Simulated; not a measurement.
# FeSc3C4, PBE: a self-consistent calculation at fixed positions

Program: an electronic-structure code (development build), plane waves with its own PAW datasets. The cell matches entry 4109720 of the Crystallography Open Database, at 1.020 times its volume per atom.

## Input

Lengths are in Å, energies in eV and positions fractional. Keys for the starting density, mixing and convergence are left out.

```yaml
crystal:
  lattice:
    - [0.0, 4.410955, 0.0]
    - [3.391316, 0.0, 0.0]
    - [1.695658, 2.205478, -6.088191]
  atoms:
    - { symbol: Fe, position: [0.0, 0.5, 0.0] }
    - { symbol: Sc, position: [0.5, 0.0, 0.0] }
    - { symbol: Sc, position: [0.81111, 0.81111, 0.37778] }
    - { symbol: Sc, position: [0.18889, 0.18889, 0.62222] }
    - { symbol: C, position: [0.4598, 0.6252, 0.7496] }
    - { symbol: C, position: [0.7906, 0.6252, 0.7496] }
    - { symbol: C, position: [0.5402, 0.3748, 0.2504] }
    - { symbol: C, position: [0.2094, 0.3748, 0.2504] }
kpoints:
  mp_grid: { grid: [4, 6, 3], shift: [0.0, 0.5, 0.5] }
magnetization:
  spin_polarized: false
scf:
  occupations: { method: fermi_dirac }
  lower_state_search: "off"
hamiltonian:
  pseudopotentials: { kind: paw }
  xc: pbe
basis:
  ecutwfc: 420
```

## Result

- Free energy: -11895.2442 eV per cell, -1486.9055 eV per atom (its zero depends on the PAW datasets)
- Energy extrapolated to zero smearing: -11895.1873 eV per cell
- Valence electrons: 65
- k-points at the start of the run: 36
- Spin: not polarised

Electrons near each atom are the smooth valence density's integral over a sphere (radii in Å: Fe 1.40, Sc 1.40, C 1.06). The spheres may overlap, only waves up to 11 Å⁻¹ are summed, and the values aren't ionic charges.

| Atom | Electrons |
|---|---|
| Fe 1 | 16.15 |
| Sc 2 | 9.95 |
| Sc 3 | 9.84 |
| Sc 4 | 9.84 |
| C 5 | 4.09 |
| C 6 | 4.09 |
| C 7 | 4.09 |
| C 8 | 4.09 |

Long-wave Fourier components of the smooth valence density, as its integral over the cell times exp(-iG·r), in electrons:

| h k l | d, Å | Re | Im |
|---|---|---|---|
| 0 0 1 | 6.088 | 10.5 | 0.00 |
| 1 0 0 | 4.147 | 7.03 | 0.00 |
| 1 0 1 | 4.147 | 7.03 | 0.00 |
| 0 1 0 | 3.267 | -7.34 | 0.00 |
| 0 1 1 | 3.267 | -7.34 | 0.00 |
| 0 0 2 | 3.044 | 8.92 | 0.00 |
| 1 0 2 | 2.987 | -3.17 | 0.00 |
| 1 0 -1 | 2.987 | -3.17 | 0.00 |
| 1 1 1 | 2.688 | -0.68 | 0.00 |
| 1 -1 0 | 2.688 | -0.68 | 0.00 |
| 0 1 2 | 2.602 | -9.21 | 0.00 |
| 0 1 -1 | 2.602 | -9.21 | 0.00 |
| 1 1 2 | 2.459 | -22.9 | 0.00 |
| 1 -1 1 | 2.459 | -22.9 | 0.00 |

This state isn't known to be the ground state.
